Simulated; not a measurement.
# Pd2W2O8, PBEsol with spin-orbit coupling: a self-consistent calculation at fixed positions

Program: an electronic-structure code (development build), plane waves with its own PAW datasets. The cell is a known structure type with other elements put in, at an estimated volume. It was generated, and needn't be a real material.

## Input

Lengths are in Å, energies in eV and positions fractional. Keys for the starting density, mixing and convergence are left out.

```yaml
crystal:
  lattice:
    - [4.699954, 0.0, 0.0]
    - [0.0, 5.687785, 0.0]
    - [-0.07169, 0.0, 4.948643]
  atoms:
    - { symbol: Pd, position: [0.5, 0.6742, 0.25] }
    - { symbol: Pd, position: [0.5, 0.3258, 0.75] }
    - { symbol: W, position: [0.0, 0.1819, 0.25] }
    - { symbol: W, position: [0.0, 0.8181, 0.75] }
    - { symbol: O, position: [0.216, 0.107, 0.937] }
    - { symbol: O, position: [0.784, 0.107, 0.563] }
    - { symbol: O, position: [0.784, 0.893, 0.063] }
    - { symbol: O, position: [0.216, 0.893, 0.437] }
    - { symbol: O, position: [0.256, 0.3766, 0.397] }
    - { symbol: O, position: [0.744, 0.3766, 0.103] }
    - { symbol: O, position: [0.744, 0.6234, 0.603] }
    - { symbol: O, position: [0.256, 0.6234, 0.897] }
kpoints:
  mp_grid: { grid: [4, 3, 4], shift: [0.0, 0.0, 0.5] }
magnetization:
  noncollinear: true
  spin_orbit: true
scf:
  occupations: { method: methfessel_paxton, width: 0.0965 }
hamiltonian:
  pseudopotentials: { kind: paw_fr }
  xc: pbesol
basis:
  ecutwfc: 420
```

## Result

- Free energy: -38862.1292 eV per cell, -3238.5108 eV per atom (its zero depends on the PAW datasets)
- Energy extrapolated to zero smearing: -38862.1302 eV per cell
- Valence electrons: 112
- k-points at the start of the run: 16
- Spin: spinor wavefunctions, with every site's spin moment under 0.01 μB

Electrons near each atom are the smooth valence density's integral over a sphere (radii in Å: Pd 1.40, W 1.40, O 0.95). The spheres may overlap, only waves up to 11 Å⁻¹ are summed, and the values aren't ionic charges.

| Atom | Electrons |
|---|---|
| Pd 1 | 17.44 |
| Pd 2 | 17.44 |
| W 3 | 13.76 |
| W 4 | 13.76 |
| O 5 | 5.76 |
| O 6 | 5.76 |
| O 7 | 5.76 |
| O 8 | 5.76 |
| O 9 | 5.77 |
| O 10 | 5.77 |
| O 11 | 5.77 |
| O 12 | 5.77 |

Long-wave Fourier components of the smooth valence density, as its integral over the cell times exp(-iG·r), in electrons:

| h k l | d, Å | Re | Im |
|---|---|---|---|
| 0 1 0 | 5.688 | -3.44 | 0.00 |
| 1 0 0 | 4.699 | -5.27 | 0.00 |
| 0 1 1 | 3.733 | 4.05 | 0.00 |
| 0 1 -1 | 3.733 | -4.05 | 0.00 |
| 1 1 0 | 3.623 | 22.7 | 0.00 |
| 1 -1 0 | 3.623 | 22.7 | 0.00 |
| 1 1 -1 | 2.939 | 31.6 | 0.00 |
| 1 -1 -1 | 2.939 | -31.6 | 0.00 |
| 1 1 1 | 2.908 | -31.4 | 0.00 |
| 1 -1 1 | 2.908 | 31.4 | 0.00 |
| 0 2 0 | 2.844 | -17.5 | 0.00 |
| 0 0 2 | 2.474 | -15.8 | 0.00 |
| 0 2 1 | 2.466 | -9.30 | 0.00 |
| 0 2 -1 | 2.466 | 9.30 | 0.00 |

A later search on this cell and these settings reached a state 1.3 meV per atom lower, so the state above isn't the ground state.
